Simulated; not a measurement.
# SrTl, revPBE: a self-consistent calculation at fixed positions

Program: an electronic-structure code (development build), plane waves with its own PAW datasets. The cell is strained, with displaced atoms. It was generated, and needn't be a real material.

## Input

Lengths are in Å, energies in eV and positions fractional. Keys for the starting density, mixing and convergence are left out.

```yaml
crystal:
  lattice:
    - [4.094072, 0.014288, -0.096779]
    - [0.014288, 4.168635, -0.024818]
    - [-0.096779, -0.024818, 3.992638]
  atoms:
    - { symbol: Sr, position: [0.877622, 0.823802, 0.015572] }
    - { symbol: Tl, position: [0.432858, 0.512164, 0.525828] }
kpoints:
  mp_grid: { grid: [5, 4, 5], shift: [0.0, 0.0, 0.0] }
magnetization:
  spin_polarized: false
scf:
  occupations: { method: tetrahedron }
  lower_state_search: "off"
hamiltonian:
  pseudopotentials: { kind: paw }
  xc: revpbe
basis:
  ecutwfc: 420
```

## Result

- Free energy: -15003.8761 eV per cell, -7501.9381 eV per atom (its zero depends on the PAW datasets)
- Valence electrons: 23
- k-points at the start of the run: 51
- Spin: not polarised

Electrons near each atom are the smooth valence density's integral over a sphere (radii in Å: Sr 1.40, Tl 1.40). The spheres may overlap, only waves up to 11 Å⁻¹ are summed, and the values aren't ionic charges.

| Atom | Electrons |
|---|---|
| Sr 1 | 8.10 |
| Tl 2 | 11.37 |

Long-wave Fourier components of the smooth valence density, as its integral over the cell times exp(-iG·r), in electrons:

| h k l | d, Å | Re | Im |
|---|---|---|---|
| 0 1 0 | 4.168 | -6.36 | 6.34 |
| 1 0 0 | 4.090 | -3.82 | 0.61 |
| 0 0 1 | 3.989 | -2.75 | 0.85 |
| 1 1 0 | 2.929 | 4.97 | 6.48 |
| 1 0 -1 | 2.927 | 8.44 | 7.07 |
| 1 -1 0 | 2.910 | 10.0 | 1.70 |
| 0 1 -1 | 2.899 | 8.16 | 4.67 |
| 0 1 1 | 2.865 | 8.65 | 2.11 |
| 1 0 1 | 2.790 | 9.37 | 4.20 |
| 1 1 -1 | 2.410 | -5.86 | 0.75 |
| 1 -1 -1 | 2.380 | -0.65 | -3.92 |
| 1 -1 1 | 2.323 | -1.62 | -2.97 |
| 1 1 1 | 2.314 | -5.40 | 2.34 |
| 0 2 0 | 2.084 | 2.48 | 1.38 |

This state isn't known to be the ground state.
